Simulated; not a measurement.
# Rb2AuRhO4, r2SCAN: a self-consistent calculation at fixed positions

Program: an electronic-structure code (development build), plane waves with its own PAW datasets. The cell is a crystal's, with a point defect. It was generated, and needn't be a real material.

## Input

Lengths are in Å, energies in eV and positions fractional. Keys for the starting density, mixing and convergence are left out.

```yaml
crystal:
  lattice:
    - [4.662321, -0.016428, -0.02296]
    - [2.353317, -6.02748, 0.134093]
    - [0.030009, 0.141075, -5.881224]
  atoms:
    - { symbol: Rb, position: [0.264844, 0.387106, 0.753218] }
    - { symbol: Rb, position: [0.725992, 0.620379, 0.281631] }
    - { symbol: Au, position: [0.995767, 0.992802, 0.726972] }
    - { symbol: Rh, position: [0.037517, 0.993748, 0.245136] }
    - { symbol: O, position: [0.111998, 0.713692, 0.971741] }
    - { symbol: O, position: [0.879318, 0.22157, 0.497131] }
    - { symbol: O, position: [0.882366, 0.240881, 0.992532] }
    - { symbol: O, position: [0.100669, 0.742558, 0.498128] }
kpoints:
  mp_grid: { grid: [4, 3, 3], shift: [0.0, 0.0, 0.5] }
magnetization:
  spin_polarized: false
scf:
  occupations: { method: fermi_dirac }
  lower_state_search: "off"
hamiltonian:
  pseudopotentials: { kind: paw }
  xc: r2scan
total_charge: -2
basis:
  ecutwfc: 500
```

## Result

- Free energy: -28390.3561 eV per cell, -3548.7945 eV per atom (its zero depends on the PAW datasets)
- Energy extrapolated to zero smearing: -28390.3200 eV per cell
- Valence electrons: 80
- k-points at the start of the run: 19
- Spin: not polarised

Electrons near each atom are the smooth valence density's integral over a sphere (radii in Å: Rb 1.40, Au 1.40, Rh 1.40, O 0.95). The spheres may overlap, only waves up to 11 Å⁻¹ are summed, and the values aren't ionic charges.

| Atom | Electrons |
|---|---|
| Rb 1 | 7.66 |
| Rb 2 | 7.59 |
| Au 3 | 18.21 |
| Rh 4 | 16.39 |
| O 5 | 5.61 |
| O 6 | 5.71 |
| O 7 | 5.62 |
| O 8 | 5.71 |

Long-wave Fourier components of the smooth valence density, as its integral over the cell times exp(-iG·r), in electrons:

| h k l | d, Å | Re | Im |
|---|---|---|---|
| 0 1 0 | 6.014 | 20.8 | 1.57 |
| 0 0 1 | 5.876 | -3.15 | 2.52 |
| 1 1 0 | 4.358 | 34.6 | 0.75 |
| 1 0 0 | 4.336 | 42.5 | -2.24 |
| 0 1 -1 | 4.308 | -9.62 | -1.73 |
| 0 1 1 | 4.105 | 4.37 | -0.74 |
| 1 0 1 | 3.535 | 5.64 | 0.90 |
| 1 1 -1 | 3.514 | 10.2 | -1.19 |
| 1 1 1 | 3.487 | -14.0 | 1.90 |
| 1 0 -1 | 3.445 | -8.57 | -3.77 |
| 1 2 0 | 3.051 | 17.2 | -4.54 |
| 1 -1 0 | 3.029 | 16.4 | -1.82 |
| 0 2 0 | 3.007 | 5.87 | -2.70 |
| 0 0 2 | 2.938 | -11.8 | 0.08 |

This state isn't known to be the ground state.
